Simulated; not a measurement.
# Zr2Ti2As2, PBE: a self-consistent calculation at fixed positions

Program: an electronic-structure code (development build), plane waves with its own PAW datasets. The cell matches entry 4000091 of the Crystallography Open Database, at 0.995 times its volume per atom.

## Input

Lengths are in Å, energies in eV and positions fractional. Keys for the starting density, mixing and convergence are left out.

```yaml
crystal:
  lattice:
    - [0.0, 3.786051, 0.0]
    - [3.786051, 0.0, 0.0]
    - [1.893026, 1.893026, -7.38783]
  atoms:
    - { symbol: Zr, position: [0.32097, 0.32097, 0.35806] }
    - { symbol: Zr, position: [0.67903, 0.67903, 0.64194] }
    - { symbol: Ti, position: [0.5, 0.0, 0.0] }
    - { symbol: Ti, position: [0.0, 0.5, 0.0] }
    - { symbol: As, position: [0.13029, 0.13029, 0.73942] }
    - { symbol: As, position: [0.86971, 0.86971, 0.26058] }
kpoints:
  mp_grid: { grid: [5, 5, 3], shift: [0.5, 0.5, 0.5] }
magnetization:
  spin_polarized: false
scf:
  occupations: { method: fermi_dirac }
  lower_state_search: "off"
hamiltonian:
  pseudopotentials: { kind: paw }
  xc: pbe
basis:
  ecutwfc: 420
```

## Result

- Free energy: -23085.3021 eV per cell, -3847.5503 eV per atom (its zero depends on the PAW datasets)
- Energy extrapolated to zero smearing: -23085.2454 eV per cell
- Valence electrons: 78
- k-points at the start of the run: 24
- Spin: not polarised

Electrons near each atom are the smooth valence density's integral over a sphere (radii in Å: Zr 1.40, Ti 1.40, As 1.40). The spheres may overlap, only waves up to 11 Å⁻¹ are summed, and the values aren't ionic charges.

| Atom | Electrons |
|---|---|
| Zr 1 | 10.08 |
| Zr 2 | 10.08 |
| Ti 3 | 11.13 |
| Ti 4 | 11.13 |
| As 5 | 14.47 |
| As 6 | 14.47 |

Long-wave Fourier components of the smooth valence density, as its integral over the cell times exp(-iG·r), in electrons:

| h k l | d, Å | Re | Im |
|---|---|---|---|
| 0 0 1 | 7.388 | 6.83 | 0.00 |
| 0 0 2 | 3.694 | -8.51 | 0.00 |
| 0 1 0 | 3.668 | 9.07 | 0.00 |
| 0 1 1 | 3.668 | 9.07 | 0.00 |
| 1 0 0 | 3.668 | 9.07 | 0.00 |
| 1 0 1 | 3.668 | 9.07 | 0.00 |
| 0 1 -1 | 3.002 | -4.17 | 0.00 |
| 1 0 -1 | 3.002 | -4.17 | 0.00 |
| 0 1 2 | 3.002 | -4.17 | 0.00 |
| 1 0 2 | 3.002 | -4.17 | 0.00 |
| 1 1 1 | 2.677 | 15.6 | 0.00 |
| 1 -1 0 | 2.677 | 15.6 | 0.00 |
| 1 1 0 | 2.517 | -19.5 | 0.00 |
| 1 1 2 | 2.517 | -19.5 | 0.00 |

This state isn't known to be the ground state.
